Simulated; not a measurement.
# ZrCo3B4C4N2, PBE: a self-consistent calculation at fixed positions

Program: an electronic-structure code (development build), plane waves with its own PAW datasets. The cell is a stack of two films. It was generated, and needn't be a real material.

## Input

Lengths are in Å, energies in eV and positions fractional. Keys for the starting density, mixing and convergence are left out.

```yaml
crystal:
  lattice:
    - [4.546846, 0.078797, 0.024949]
    - [0.047525, 2.793154, 0.034835]
    - [0.048258, 0.111717, 9.010061]
  atoms:
    - { symbol: Zr, position: [0.984427, 0.227463, 0.085572] }
    - { symbol: Co, position: [0.75128, 0.72737, 0.362032] }
    - { symbol: Co, position: [0.256438, 0.705851, 0.355384] }
    - { symbol: Co, position: [0.530108, 0.733379, 0.087766] }
    - { symbol: B, position: [0.515033, 0.209809, 0.271467] }
    - { symbol: B, position: [0.999291, 0.199029, 0.459063] }
    - { symbol: B, position: [0.297238, 0.523801, 0.669514] }
    - { symbol: B, position: [0.975669, 0.505258, 0.883443] }
    - { symbol: C, position: [0.115839, 0.05249, 0.622996] }
    - { symbol: C, position: [0.801069, 0.993686, 0.825058] }
    - { symbol: C, position: [0.785044, 0.006848, 0.661344] }
    - { symbol: C, position: [0.4927, 0.024482, 0.862658] }
    - { symbol: "N", position: [0.634274, 0.521589, 0.627285] }
    - { symbol: "N", position: [0.287108, 0.514319, 0.824503] }
kpoints:
  mp_grid: { grid: [4, 6, 2], shift: [0.5, 0.0, 0.0] }
magnetization:
  spin_polarized: false
scf:
  occupations: { method: fermi_dirac }
  lower_state_search: "off"
hamiltonian:
  pseudopotentials: { kind: paw }
  xc: pbe
basis:
  ecutwfc: 420
```

## Result

- Free energy: -21949.0706 eV per cell, -1567.7908 eV per atom (its zero depends on the PAW datasets)
- Energy extrapolated to zero smearing: -21948.9466 eV per cell
- Valence electrons: 101
- k-points at the start of the run: 24
- Spin: not polarised

Electrons near each atom are the smooth valence density's integral over a sphere (radii in Å: Zr 1.40, Co 1.39, B 1.15, C 1.06, N 1.02). The spheres may overlap, only waves up to 11 Å⁻¹ are summed, and the values aren't ionic charges.

| Atom | Electrons |
|---|---|
| Zr 1 | 10.64 |
| Co 2 | 17.66 |
| Co 3 | 17.49 |
| Co 4 | 17.13 |
| B 5 | 3.32 |
| B 6 | 3.29 |
| B 7 | 4.39 |
| B 8 | 4.03 |
| C 9 | 4.39 |
| C 10 | 4.70 |
| C 11 | 4.51 |
| C 12 | 4.08 |
| N 13 | 5.14 |
| N 14 | 5.34 |

Long-wave Fourier components of the smooth valence density, as its integral over the cell times exp(-iG·r), in electrons:

| h k l | d, Å | Re | Im |
|---|---|---|---|
| 0 0 1 | 9.008 | -1.33 | -19.2 |
| 1 0 0 | 4.545 | -7.64 | 4.95 |
| 0 0 2 | 4.504 | -2.47 | 8.96 |
| 1 0 1 | 4.074 | -5.69 | 5.04 |
| 1 0 -1 | 4.041 | -7.70 | -2.95 |
| 1 0 2 | 3.216 | 5.55 | 7.88 |
| 1 0 -2 | 3.183 | -3.98 | -2.63 |
| 0 0 3 | 3.002 | 20.1 | -24.2 |
| 0 1 0 | 2.791 | -5.20 | 28.0 |
| 0 1 1 | 2.685 | 22.6 | -4.09 |
| 0 1 -1 | 2.648 | -17.6 | -10.8 |
| 1 0 3 | 2.517 | 2.99 | 6.11 |
| 1 0 -3 | 2.494 | -2.87 | -3.44 |
| 1 1 0 | 2.416 | 1.95 | -11.1 |

This state isn't known to be the ground state.
